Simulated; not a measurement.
# PSi, Hartree-Fock: a self-consistent calculation at fixed positions

Program: an electronic-structure code (development build), plane waves with its own PAW datasets. The cell matches entry 1541640 of the Crystallography Open Database, at 1.029 times its volume per atom.

## Input

Lengths are in Å, energies in eV and positions fractional. Keys for the starting density, mixing and convergence are left out.

```yaml
crystal:
  lattice:
    - [0.0, 2.645948, 2.645948]
    - [2.645948, 0.0, 2.645948]
    - [2.645948, 2.645948, 0.0]
  atoms:
    - { symbol: P, position: [0.25, 0.25, 0.25] }
    - { symbol: Si, position: [0.0, 0.0, 0.0] }
kpoints:
  mp_grid: { grid: [4, 4, 4], shift: [0, 0, 0] }
magnetization:
  spin_polarized: false
scf:
  occupations: { method: fermi_dirac }
hamiltonian:
  pseudopotentials: { kind: paw }
  xc: hf
basis:
  ecutwfc: 420
```

## Result

The hybrid ran on the mesh above. Its free energy and density were then corrected to a 6×6×6 mesh, by adding the change that a PBE run showed between the two meshes.

- Free energy: -1364.3182 eV per cell, -682.1591 eV per atom (its zero depends on the PAW datasets)
- Valence electrons: 9
- k-points at the start of the run: 8
- Spin: not polarised

Electrons near each atom are the smooth valence density's integral over a sphere (radii in Å: P 1.39, Si 1.40). The spheres may overlap, only waves up to 11 Å⁻¹ are summed, and the values aren't ionic charges.

| Atom | Electrons |
|---|---|
| P 1 | 4.89 |
| Si 2 | 3.63 |

Long-wave Fourier components of the smooth valence density, as the integral over the cell of the density times exp(-iG·r), in electrons:

| h k l | d, Å | Re | Im |
|---|---|---|---|
| 0 0 1 | 3.055 | 1.08 | -1.85 |
| 0 1 0 | 3.055 | 1.08 | -1.85 |
| 1 0 0 | 3.055 | 1.08 | -1.85 |
| 1 1 1 | 3.055 | 1.08 | 1.85 |
| 0 1 1 | 2.646 | -0.61 | 0.00 |
| 1 0 1 | 2.646 | -0.61 | 0.00 |
| 1 1 0 | 2.646 | -0.61 | 0.00 |
| 0 1 -1 | 1.871 | 0.06 | 0.00 |
| 1 0 -1 | 1.871 | 0.06 | 0.00 |
| 1 1 2 | 1.871 | 0.06 | 0.00 |
| 1 2 1 | 1.871 | 0.06 | 0.00 |
| 1 -1 0 | 1.871 | 0.06 | 0.00 |
| 2 1 1 | 1.871 | 0.06 | 0.00 |
| 0 1 2 | 1.596 | -0.27 | -0.23 |

A later search on this cell and these settings reached a lower state, so the state above isn't the ground state.
